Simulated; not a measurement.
# Cu2Ga2I4, PBE: a self-consistent calculation at fixed positions

Program: an electronic-structure code (development build), plane waves with its own PAW datasets. The cell is a known structure type with other elements put in, then strained and with its atoms displaced. It was generated, and needn't be a real material.

## Input

Lengths are in Å, energies in eV and positions fractional. Keys for the starting density, mixing and convergence are left out.

```yaml
crystal:
  lattice:
    - [-0.022352, 6.20438, 0.095051]
    - [6.328393, -0.022352, -0.053489]
    - [3.2054, 2.997935, -6.039647]
  atoms:
    - { symbol: Cu, position: [0.017275, 0.016334, 0.986838] }
    - { symbol: Cu, position: [0.766727, 0.250753, 0.486115] }
    - { symbol: Ga, position: [0.506079, 0.512259, 0.001857] }
    - { symbol: Ga, position: [0.256834, 0.770516, 0.475503] }
    - { symbol: I, position: [0.387008, 0.417556, 0.740084] }
    - { symbol: I, position: [0.588801, 0.129884, 0.260168] }
    - { symbol: I, position: [0.896301, 0.861092, 0.737134] }
    - { symbol: I, position: [0.150769, 0.638479, 0.265522] }
kpoints:
  mp_grid: { grid: [3, 3, 3], shift: [0.0, 0.0, 0.5] }
magnetization:
  spin_polarized: false
scf:
  occupations: { method: fermi_dirac, width: 0.015 }
  lower_state_search: "off"
hamiltonian:
  pseudopotentials: { kind: paw }
  xc: pbe
total_charge: -1
basis:
  ecutwfc: 420
```

## Result

- Free energy: -50854.2869 eV per cell, -6356.7859 eV per atom (its zero depends on the PAW datasets)
- Energy extrapolated to zero smearing: -50854.2847 eV per cell
- Valence electrons: 133
- k-points at the start of the run: 14
- Spin: not polarised

Electrons near each atom are the smooth valence density's integral over a sphere (radii in Å: Cu 1.40, Ga 1.40, I 1.40). The spheres may overlap, only waves up to 11 Å⁻¹ are summed, and the values aren't ionic charges.

| Atom | Electrons |
|---|---|
| Cu 1 | 18.25 |
| Cu 2 | 18.31 |
| Ga 3 | 12.22 |
| Ga 4 | 12.52 |
| I 5 | 15.19 |
| I 6 | 15.27 |
| I 7 | 15.22 |
| I 8 | 15.25 |

Long-wave Fourier components of the smooth valence density, as its integral over the cell times exp(-iG·r), in electrons:

| h k l | d, Å | Re | Im |
|---|---|---|---|
| 0 0 1 | 6.058 | -4.30 | -1.97 |
| 0 1 1 | 5.648 | 1.79 | 1.92 |
| 1 0 0 | 5.590 | 3.97 | -0.23 |
| 0 1 0 | 5.570 | 4.65 | -2.61 |
| 1 0 1 | 5.454 | 0.84 | -1.15 |
| 1 -1 0 | 4.444 | 0.04 | -1.61 |
| 1 1 1 | 4.414 | -0.62 | -2.42 |
| 1 -1 -1 | 3.643 | 53.0 | -50.0 |
| 1 1 0 | 3.585 | 55.5 | 37.1 |
| 1 1 2 | 3.551 | 45.4 | -44.2 |
| 1 -1 1 | 3.527 | 49.0 | 48.5 |
| 1 0 -1 | 3.433 | 6.69 | -11.2 |
| 0 1 2 | 3.431 | 8.66 | -7.24 |
| 0 1 -1 | 3.378 | 6.95 | 6.07 |

This state isn't known to be the ground state.
